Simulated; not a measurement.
# Rb3Cl6Sc, r2SCAN: a self-consistent calculation at fixed positions

Program: an electronic-structure code (development build), plane waves with its own PAW datasets. The cell is strained, with displaced atoms. It was generated, and needn't be a real material.

## Input

Lengths are in Å, energies in eV and positions fractional. Keys for the starting density, mixing and convergence are left out.

```yaml
crystal:
  lattice:
    - [-0.108452, 5.55958, 5.191592]
    - [5.221825, 0.006615, 5.076526]
    - [5.237651, 5.46034, -0.009211]
  atoms:
    - { symbol: Rb, position: [0.268352, 0.228824, 0.255271] }
    - { symbol: Rb, position: [0.747942, 0.726511, 0.743514] }
    - { symbol: Rb, position: [0.481967, 0.526376, 0.500059] }
    - { symbol: Cl, position: [0.261741, 0.731691, 0.778736] }
    - { symbol: Cl, position: [0.759031, 0.24088, 0.729745] }
    - { symbol: Cl, position: [0.787484, 0.244016, 0.218719] }
    - { symbol: Cl, position: [0.218759, 0.785105, 0.21026] }
    - { symbol: Cl, position: [0.771407, 0.780698, 0.244616] }
    - { symbol: Cl, position: [0.194077, 0.244874, 0.7831] }
    - { symbol: Sc, position: [0.984194, 0.97747, 0.036286] }
kpoints:
  mp_grid: { grid: [3, 3, 3], shift: [0.5, 0.5, 0.5] }
magnetization:
  spin_polarized: false
scf:
  occupations: { method: fermi_dirac, width: 0.0444 }
  lower_state_search: "off"
hamiltonian:
  pseudopotentials: { kind: paw }
  xc: r2scan
basis:
  ecutwfc: 500
```

## Result

- Free energy: -18496.9586 eV per cell, -1849.6959 eV per atom (its zero depends on the PAW datasets)
- Energy extrapolated to zero smearing: -18496.9586 eV per cell
- Valence electrons: 80
- k-points at the start of the run: 14
- Spin: not polarised

Electrons near each atom are the smooth valence density's integral over a sphere (radii in Å: Rb 1.40, Cl 1.28, Sc 1.40). The spheres may overlap, only waves up to 11 Å⁻¹ are summed, and the values aren't ionic charges.

| Atom | Electrons |
|---|---|
| Rb 1 | 7.43 |
| Rb 2 | 7.43 |
| Rb 3 | 7.63 |
| Cl 4 | 6.29 |
| Cl 5 | 6.23 |
| Cl 6 | 6.29 |
| Cl 7 | 6.32 |
| Cl 8 | 6.42 |
| Cl 9 | 6.29 |
| Sc 10 | 9.96 |

Long-wave Fourier components of the smooth valence density, as its integral over the cell times exp(-iG·r), in electrons:

| h k l | d, Å | Re | Im |
|---|---|---|---|
| 1 0 0 | 6.248 | 6.48 | 0.37 |
| 0 0 1 | 6.099 | 5.63 | -1.79 |
| 1 1 1 | 6.079 | 7.70 | 0.50 |
| 0 1 0 | 6.066 | 4.39 | 1.97 |
| 1 0 1 | 5.505 | 14.1 | -4.14 |
| 0 1 1 | 5.282 | 13.5 | -5.41 |
| 1 1 0 | 5.137 | 14.0 | -0.77 |
| 1 -1 0 | 3.844 | 14.2 | 1.66 |
| 2 1 1 | 3.793 | 15.1 | -3.15 |
| 1 1 2 | 3.780 | 14.5 | -4.93 |
| 1 0 -1 | 3.727 | 14.6 | 1.08 |
| 0 1 -1 | 3.720 | 13.7 | 6.17 |
| 1 2 1 | 3.640 | 13.7 | 4.29 |
| 2 0 1 | 3.327 | 3.95 | -1.89 |

This state isn't known to be the ground state.
